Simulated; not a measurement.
# EuGeS4Li2, a composed functional: a self-consistent calculation at fixed positions

Program: an electronic-structure code (development build), plane waves with its own PAW datasets. The cell matches entry 4000111 of the Crystallography Open Database, at 0.991 times its volume per atom.

## Input

Lengths are in Å, energies in eV and positions fractional. Keys for the starting density, mixing and convergence are left out.

```yaml
crystal:
  lattice:
    - [-3.26249, 3.26249, 3.836405]
    - [3.26249, -3.26249, 3.836405]
    - [3.26249, 3.26249, -3.836405]
  atoms:
    - { symbol: Eu, position: [0.0, 0.0, 0.0], spin: 7.0 }
    - { symbol: Ge, position: [0.5, 0.5, 0.0] }
    - { symbol: S, position: [0.46722, 0.46722, 0.60724] }
    - { symbol: S, position: [0.53278, 0.14002, 0.0] }
    - { symbol: S, position: [0.85998, 0.85998, 0.39276] }
    - { symbol: S, position: [0.14002, 0.53278, 0.0] }
    - { symbol: Li, position: [0.75, 0.25, 0.5] }
    - { symbol: Li, position: [0.25, 0.75, 0.5] }
kpoints:
  mp_grid: { grid: [4, 4, 4], shift: [0.0, 0.0, 0.0] }
magnetization:
  spin_polarized: true
scf:
  occupations: { method: fermi_dirac }
hamiltonian:
  pseudopotentials: { kind: paw }
  xc: { exchange: r2scan, correlation: pbe }
basis:
  ecutwfc: 500
```

## Result

- Free energy: -17126.7068 eV per cell, -2140.8384 eV per atom (its zero depends on the PAW datasets)
- Energy extrapolated to zero smearing: -17126.6989 eV per cell
- Valence electrons: 61
- k-points at the start of the run: 13
- Spin: collinear
- Total spin moment of the cell: about 7.0 μB

Electrons near each atom are the smooth valence density's integral over a sphere (radii in Å: Eu 1.40, Ge 1.40, S 1.32, Li 1.40). The spheres may overlap, only waves up to 11 Å⁻¹ are summed, and the values aren't ionic charges. The spin moments are the program's own, from other spheres that don't overlap.

| Atom | Electrons | Spin moment, μB |
|---|---|---|
| Eu 1 | 14.77 | 6.86 |
| Ge 2 | 13.44 | 0.01 |
| S 3 | 5.47 | -0.01 |
| S 4 | 5.47 | -0.01 |
| S 5 | 5.47 | -0.01 |
| S 6 | 5.47 | -0.01 |
| Li 7 | 2.84 | 0.00 |
| Li 8 | 2.84 | 0.00 |

Long-wave Fourier components of the smooth valence density, as its integral over the cell times exp(-iG·r), in electrons:

| h k l | d, Å | Re | Im |
|---|---|---|---|
| 0 1 0 | 4.971 | -1.57 | 0.00 |
| 0 1 -1 | 4.971 | -1.57 | 0.00 |
| 1 0 0 | 4.971 | -1.57 | 0.00 |
| 1 0 -1 | 4.971 | -1.57 | 0.00 |
| 1 -1 0 | 4.614 | 21.7 | 0.00 |
| 0 0 1 | 4.614 | 21.7 | 0.00 |
| 1 1 -1 | 3.836 | 11.2 | 0.00 |
| 1 -1 -1 | 3.263 | 14.7 | 0.00 |
| 1 -1 1 | 3.263 | 14.7 | 0.00 |
| 0 2 -1 | 2.950 | 22.3 | -8.26 |
| 1 1 0 | 2.950 | 22.3 | 8.26 |
| 1 1 -2 | 2.950 | 22.3 | 8.26 |
| 2 0 -1 | 2.950 | 22.3 | -8.26 |
| 0 1 1 | 2.728 | 1.15 | -4.61 |

This state isn't known to be the ground state.
